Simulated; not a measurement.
# Pd6Pb4Cd2, a composed functional: a self-consistent calculation at fixed positions

Program: an electronic-structure code (development build), plane waves with its own PAW datasets. The cell is a known structure type with other elements put in, at an estimated volume. It was generated, and needn't be a real material.

## Input

Lengths are in Å, energies in eV and positions fractional. Keys for the starting density, mixing and convergence are left out.

```yaml
crystal:
  lattice:
    - [5.930831, 3.431849, 0.0]
    - [5.930831, -3.431849, 0.0]
    - [0.0, 0.0, -5.810284]
  atoms:
    - { symbol: Pd, position: [0.946, 0.054, 0.979] }
    - { symbol: Pd, position: [0.054, 0.946, 0.479] }
    - { symbol: Pb, position: [0.6565, 0.9843, 0.693] }
    - { symbol: Pb, position: [0.3435, 0.0157, 0.193] }
    - { symbol: Pb, position: [0.0157, 0.3435, 0.693] }
    - { symbol: Pb, position: [0.9843, 0.6565, 0.193] }
    - { symbol: Cd, position: [0.291, 0.709, 0.795] }
    - { symbol: Cd, position: [0.709, 0.291, 0.295] }
    - { symbol: Pd, position: [0.4223, 0.3339, 0.0] }
    - { symbol: Pd, position: [0.5777, 0.6661, 0.5] }
    - { symbol: Pd, position: [0.6661, 0.5777, 0.0] }
    - { symbol: Pd, position: [0.3339, 0.4223, 0.5] }
kpoints:
  mp_grid: { grid: [3, 3, 3], shift: [0.5, 0.5, 0.0] }
magnetization:
  spin_polarized: false
scf:
  occupations: { method: fermi_dirac }
  lower_state_search: "off"
hamiltonian:
  pseudopotentials: { kind: paw }
  xc: { exchange: { slater: 0.85, pbe: 0.15 }, correlation: vwn5 }
basis:
  ecutwfc: 420
```

## Result

- Free energy: -104181.7351 eV per cell, -8681.8113 eV per atom (its zero depends on the PAW datasets)
- Energy extrapolated to zero smearing: -104181.6549 eV per cell
- Valence electrons: 204
- k-points at the start of the run: 8
- Spin: not polarised

Electrons near each atom are the smooth valence density's integral over a sphere (radii in Å: Pd 1.40, Pb 1.40, Cd 1.40). The spheres may overlap, only waves up to 11 Å⁻¹ are summed, and the values aren't ionic charges.

| Atom | Electrons |
|---|---|
| Pd 1 | 17.44 |
| Pd 2 | 17.44 |
| Pb 3 | 12.09 |
| Pb 4 | 12.09 |
| Pb 5 | 12.09 |
| Pb 6 | 12.09 |
| Cd 7 | 19.25 |
| Cd 8 | 19.25 |
| Pd 9 | 17.43 |
| Pd 10 | 17.43 |
| Pd 11 | 17.43 |
| Pd 12 | 17.43 |

Long-wave Fourier components of the smooth valence density, as its integral over the cell times exp(-iG·r), in electrons:

| h k l | d, Å | Re | Im |
|---|---|---|---|
| 0 1 0 | 5.941 | -13.0 | 0.00 |
| 1 0 0 | 5.941 | -13.0 | 0.00 |
| 1 1 0 | 5.931 | 40.7 | 0.00 |
| 0 1 1 | 4.154 | -15.0 | -6.98 |
| 0 1 -1 | 4.154 | 15.0 | -6.98 |
| 1 0 1 | 4.154 | 15.0 | 6.98 |
| 1 0 -1 | 4.154 | -15.0 | 6.98 |
| 1 -1 0 | 3.432 | 22.3 | 0.00 |
| 1 2 0 | 3.426 | 32.7 | 0.00 |
| 2 1 0 | 3.426 | 32.7 | 0.00 |
| 0 2 0 | 2.970 | 5.07 | 0.00 |
| 2 0 0 | 2.970 | 5.07 | 0.00 |
| 2 2 0 | 2.965 | -2.00 | 0.00 |
| 1 -1 1 | 2.955 | -38.8 | -15.4 |

This state isn't known to be the ground state.
